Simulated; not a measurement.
# B2Mo2, a composed functional: a self-consistent calculation at fixed positions

Program: an electronic-structure code (development build), plane waves with its own PAW datasets. The cell is a known structure type with other elements put in, at an estimated volume. It was generated, and needn't be a real material.

## Input

Lengths are in Å, energies in eV and positions fractional. Keys for the starting density, mixing and convergence are left out.

```yaml
crystal:
  lattice:
    - [3.12898061, 0.0, 0.0]
    - [1.56449031, -4.12792814, 0.0]
    - [0.0, 0.0, -3.10783865]
  atoms:
    - { symbol: B, position: [0.45, 0.1, 0.75] }
    - { symbol: B, position: [0.55, 0.9, 0.25] }
    - { symbol: Mo, position: [0.146, 0.708, 0.75] }
    - { symbol: Mo, position: [0.854, 0.292, 0.25] }
kpoints:
  mp_grid: { grid: [6, 4, 6], shift: [0.0, 0.0, 0.0] }
magnetization:
  spin_polarized: false
scf:
  occupations: { method: fermi_dirac }
  lower_state_search: "off"
hamiltonian:
  pseudopotentials: { kind: paw }
  xc: { exchange: slater, correlation: vwn5 }
basis:
  ecutwfc: 420
```

## Result

- Free energy: -9988.3267 eV per cell, -2497.0817 eV per atom (its zero depends on the PAW datasets)
- Energy extrapolated to zero smearing: -9988.2963 eV per cell
- Valence electrons: 34
- k-points at the start of the run: 56
- Spin: not polarised

Electrons near each atom are the smooth valence density's integral over a sphere (radii in Å: B 1.15, Mo 1.40). The spheres may overlap, only waves up to 11 Å⁻¹ are summed, and the values aren't ionic charges.

| Atom | Electrons |
|---|---|
| B 1 | 3.47 |
| B 2 | 3.47 |
| Mo 3 | 13.14 |
| Mo 4 | 13.14 |

Long-wave Fourier components of the smooth valence density, as its integral over the cell times exp(-iG·r), in electrons:

| h k l | d, Å | Re | Im |
|---|---|---|---|
| 0 1 0 | 4.128 | -2.00 | 0.00 |
| 1 0 0 | 2.926 | 6.59 | 0.00 |
| 1 1 0 | 2.926 | 6.59 | 0.00 |
| 0 1 1 | 2.483 | -10.7 | 0.00 |
| 0 1 -1 | 2.483 | 10.7 | 0.00 |
| 1 0 1 | 2.130 | 8.08 | 0.00 |
| 1 0 -1 | 2.130 | -8.08 | 0.00 |
| 1 1 1 | 2.130 | -8.08 | 0.00 |
| 1 1 -1 | 2.130 | 8.08 | 0.00 |
| 1 2 0 | 2.066 | -9.18 | 0.00 |
| 1 -1 0 | 2.066 | -9.19 | 0.00 |
| 0 2 0 | 2.064 | -7.49 | 0.00 |
| 1 2 1 | 1.721 | -2.81 | 0.00 |
| 1 2 -1 | 1.721 | 2.81 | 0.00 |

This state isn't known to be the ground state.
